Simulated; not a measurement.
# BrSmBi2O4, PBE: a self-consistent calculation at fixed positions

Program: an electronic-structure code (development build), plane waves with its own PAW datasets. The cell is a slab in vacuum. It was generated, and needn't be a real material.

## Input

Lengths are in Å, energies in eV and positions fractional. Keys for the starting density, mixing and convergence are left out.

```yaml
crystal:
  lattice:
    - [3.957927, 0.0, 0.0]
    - [-0.399215, -8.884211, 0.0]
    - [0.0, 0.0, 14.723594]
  atoms:
    - { symbol: Br, position: [0.977242, 0.503436, 0.187527] }
    - { symbol: Sm, position: [0.040944, 0.990593, 0.194037] }
    - { symbol: Bi, position: [0.567112, 0.721281, 0.065037] }
    - { symbol: Bi, position: [0.543501, 0.267359, 0.047771] }
    - { symbol: O, position: [0.511793, 0.833828, 0.192576] }
    - { symbol: O, position: [0.007122, 0.852342, 0.060094] }
    - { symbol: O, position: [0.579491, 0.185168, 0.194781] }
    - { symbol: O, position: [0.964636, 0.168115, 0.065133] }
kpoints:
  mp_grid: { grid: [5, 2, 1], shift: [0.5, 0.0, 0.0] }
magnetization:
  spin_polarized: false
scf:
  occupations: { method: fermi_dirac }
  lower_state_search: "off"
hamiltonian:
  pseudopotentials: { kind: paw }
  xc: pbe
basis:
  ecutwfc: 420
```

## Result

- Free energy: -38086.3900 eV per cell, -4760.7987 eV per atom (its zero depends on the PAW datasets)
- Energy extrapolated to zero smearing: -38086.0084 eV per cell
- Valence electrons: 77
- k-points at the start of the run: 6
- Spin: not polarised

Electrons near each atom are the smooth valence density's integral over a sphere (radii in Å: Br 1.40, Sm 1.40, Bi 1.40, O 0.95). The spheres may overlap, only waves up to 11 Å⁻¹ are summed, and the values aren't ionic charges.

| Atom | Electrons |
|---|---|
| Br 1 | 5.96 |
| Sm 2 | 13.59 |
| Bi 3 | 12.76 |
| Bi 4 | 12.85 |
| O 5 | 5.60 |
| O 6 | 5.63 |
| O 7 | 5.48 |
| O 8 | 5.68 |

Long-wave Fourier components of the smooth valence density, as its integral over the cell times exp(-iG·r), in electrons:

| h k l | d, Å | Re | Im |
|---|---|---|---|
| 0 0 1 | 14.724 | 50.1 | -46.7 |
| 0 1 0 | 8.884 | 15.8 | 0.10 |
| 0 1 1 | 7.607 | 8.31 | -13.9 |
| 0 1 -1 | 7.607 | 5.28 | 12.7 |
| 0 0 2 | 7.362 | 3.99 | -46.2 |
| 0 1 2 | 5.669 | -5.94 | -12.0 |
| 0 1 -2 | 5.669 | -9.68 | 7.69 |
| 0 0 3 | 4.908 | -9.97 | -16.2 |
| 0 2 0 | 4.442 | -14.9 | 1.02 |
| 0 1 3 | 4.296 | -8.03 | 0.26 |
| 0 1 -3 | 4.296 | -10.0 | -6.78 |
| 0 2 1 | 4.253 | -18.0 | -0.08 |
| 0 2 -1 | 4.253 | -20.0 | 0.24 |
| 1 0 0 | 3.954 | -3.48 | 8.30 |

This state isn't known to be the ground state.
